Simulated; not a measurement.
# S6O2N4, r2SCAN: a self-consistent calculation at fixed positions

Program: an electronic-structure code (development build), plane waves with its own PAW datasets. The cell is a slab in vacuum. It was generated, and needn't be a real material.

## Input

Lengths are in Å, energies in eV and positions fractional. Keys for the starting density, mixing and convergence are left out.

```yaml
crystal:
  lattice:
    - [8.124812, 0.0, 0.0]
    - [-2.339184, -7.734806, 0.0]
    - [0.0, 0.0, 20.23910372]
  atoms:
    - { symbol: S, position: [0.366148, 0.805648, 0.43352184] }
    - { symbol: S, position: [0.964643, 0.85162, 0.52725503] }
    - { symbol: O, position: [0.190937, 0.851395, 0.41997907] }
    - { symbol: O, position: [0.942027, 0.035453, 0.50671236] }
    - { symbol: S, position: [0.091937, 0.380367, 0.54252679] }
    - { symbol: S, position: [0.850215, 0.634475, 0.45550109] }
    - { symbol: "N", position: [0.20056, 0.576853, 0.57929966] }
    - { symbol: "N", position: [0.642814, 0.570286, 0.48203647] }
    - { symbol: S, position: [0.601538, 0.139491, 0.45594728] }
    - { symbol: S, position: [0.65364, 0.64193, 0.55929957] }
    - { symbol: "N", position: [0.473851, 0.965918, 0.49003597] }
    - { symbol: "N", position: [0.829478, 0.749646, 0.58002093] }
kpoints:
  mp_grid: { grid: [3, 3, 1], shift: [0.0, 0.5, 0.0] }
magnetization:
  spin_polarized: false
scf:
  occupations: { method: fermi_dirac, width: 0.0809 }
  lower_state_search: "off"
hamiltonian:
  pseudopotentials: { kind: paw }
  xc: r2scan
efield:
  axis: 3
  dipole_correction: true
basis:
  ecutwfc: 500
```

## Result

- Free energy: -8097.1774 eV per cell, -674.7648 eV per atom (its zero depends on the PAW datasets)
- Energy extrapolated to zero smearing: -8097.0452 eV per cell
- Valence electrons: 68
- k-points at the start of the run: 5
- Spin: not polarised

Electrons near each atom are the smooth valence density's integral over a sphere (radii in Å: S 1.32, O 0.95, N 1.02). The spheres may overlap, only waves up to 11 Å⁻¹ are summed, and the values aren't ionic charges.

| Atom | Electrons |
|---|---|
| S 1 | 6.02 |
| S 2 | 6.57 |
| O 3 | 5.65 |
| O 4 | 5.67 |
| S 5 | 5.18 |
| S 6 | 5.58 |
| N 7 | 4.42 |
| N 8 | 5.00 |
| S 9 | 5.49 |
| S 10 | 6.54 |
| N 11 | 4.94 |
| N 12 | 5.47 |

Long-wave Fourier components of the smooth valence density, as its integral over the cell times exp(-iG·r), in electrons:

| h k l | d, Å | Re | Im |
|---|---|---|---|
| 0 0 1 | 20.239 | -63.3 | 0.33 |
| 0 0 2 | 10.120 | 50.6 | -0.46 |
| 1 0 0 | 7.777 | 5.52 | 5.19 |
| 0 1 0 | 7.735 | 3.08 | 22.6 |
| 1 0 1 | 7.260 | -7.72 | -1.46 |
| 1 0 -1 | 7.260 | -2.42 | -9.74 |
| 0 1 1 | 7.225 | -3.37 | -25.7 |
| 0 1 -1 | 7.225 | -3.28 | -14.7 |
| 0 0 3 | 6.746 | -33.6 | 0.25 |
| 1 -1 0 | 6.506 | 1.04 | -5.41 |
| 1 -1 1 | 6.194 | -6.09 | 11.4 |
| 1 -1 -1 | 6.194 | 3.13 | -1.72 |
| 1 0 2 | 6.166 | 8.16 | -0.84 |
| 1 0 -2 | 6.166 | -0.49 | 14.1 |

This state isn't known to be the ground state.
